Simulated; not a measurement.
# O6Ti2B2MoKRb2F6, PBE: a self-consistent calculation at fixed positions

Program: an electronic-structure code (development build), plane waves with its own PAW datasets. The cell is a stack of two films. It was generated, and needn't be a real material.

## Input

Lengths are in Å, energies in eV and positions fractional. Keys for the starting density, mixing and convergence are left out.

```yaml
crystal:
  lattice:
    - [5.405019, -0.03192, -0.053614]
    - [-2.733398, 5.411324, -0.012554]
    - [-0.100572, -0.076297, 10.436592]
  atoms:
    - { symbol: O, position: [0.234836, 0.259732, 0.102216] }
    - { symbol: O, position: [0.182722, 0.142981, 0.27988] }
    - { symbol: O, position: [0.661913, 0.209043, 0.194234] }
    - { symbol: O, position: [0.766133, 0.749664, 0.126123] }
    - { symbol: O, position: [0.254221, 0.664458, 0.258237] }
    - { symbol: O, position: [0.359904, 0.794707, 0.030791] }
    - { symbol: Ti, position: [0.009518, 0.500572, 0.110511] }
    - { symbol: Ti, position: [0.703176, 0.902356, 0.256497] }
    - { symbol: B, position: [0.365247, 0.210295, 0.188826] }
    - { symbol: B, position: [0.664511, 0.819132, 0.032123] }
    - { symbol: Mo, position: [0.570088, 0.41235, 0.431557] }
    - { symbol: K, position: [0.92524, 0.093449, 0.732094] }
    - { symbol: Rb, position: [0.225469, 0.751931, 0.567411] }
    - { symbol: Rb, position: [0.548534, 0.418613, 0.863945] }
    - { symbol: F, position: [0.724594, 0.735437, 0.55994] }
    - { symbol: F, position: [0.717671, 0.237661, 0.565128] }
    - { symbol: F, position: [0.06686, 0.433334, 0.892804] }
    - { symbol: F, position: [0.079694, 0.892163, 0.886664] }
    - { symbol: F, position: [0.534998, 0.889805, 0.890623] }
    - { symbol: F, position: [0.261655, 0.260083, 0.571434] }
kpoints:
  mp_grid: { grid: [4, 4, 2], shift: [0.5, 0.0, 0.5] }
magnetization:
  spin_polarized: false
scf:
  occupations: { method: fermi_dirac }
  lower_state_search: "off"
hamiltonian:
  pseudopotentials: { kind: paw }
  xc: pbe
basis:
  ecutwfc: 420
```

## Result

- Free energy: -26594.9881 eV per cell, -1329.7494 eV per atom (its zero depends on the PAW datasets)
- Energy extrapolated to zero smearing: -26594.7710 eV per cell
- Valence electrons: 149
- k-points at the start of the run: 16
- Spin: not polarised

Electrons near each atom are the smooth valence density's integral over a sphere (radii in Å: O 0.95, Ti 1.40, B 1.15, Mo 1.40, K 1.40, Rb 1.40, F 0.96). The spheres may overlap, only waves up to 11 Å⁻¹ are summed, and the values aren't ionic charges.

| Atom | Electrons |
|---|---|
| O 1 | 5.92 |
| O 2 | 5.84 |
| O 3 | 5.70 |
| O 4 | 6.01 |
| O 5 | 5.53 |
| O 6 | 5.61 |
| Ti 7 | 10.81 |
| Ti 8 | 11.26 |
| B 9 | 5.53 |
| B 10 | 4.12 |
| Mo 11 | 12.24 |
| K 12 | 7.99 |
| Rb 13 | 7.47 |
| Rb 14 | 7.49 |
| F 15 | 6.67 |
| F 16 | 6.67 |
| F 17 | 6.67 |
| F 18 | 6.64 |
| F 19 | 6.67 |
| F 20 | 6.68 |

Long-wave Fourier components of the smooth valence density, as its integral over the cell times exp(-iG·r), in electrons:

| h k l | d, Å | Re | Im |
|---|---|---|---|
| 0 0 1 | 10.434 | 9.18 | -13.5 |
| 0 1 0 | 5.395 | -2.81 | -1.48 |
| 0 0 2 | 5.217 | 4.90 | -11.3 |
| 1 -1 0 | 4.855 | 5.36 | 6.76 |
| 0 1 -1 | 4.821 | 0.28 | 7.80 |
| 1 0 0 | 4.809 | -4.66 | 3.40 |
| 0 1 1 | 4.763 | 3.91 | 15.3 |
| 1 -1 -1 | 4.420 | -13.4 | 10.9 |
| 1 0 -1 | 4.408 | 9.74 | -15.6 |
| 1 -1 1 | 4.383 | -11.8 | 12.0 |
| 1 0 1 | 4.328 | 13.1 | -1.64 |
| 0 1 -2 | 3.778 | -15.6 | 4.39 |
| 0 1 2 | 3.723 | -19.0 | 5.04 |
| 1 0 -2 | 3.579 | -11.0 | 5.27 |

This state isn't known to be the ground state.
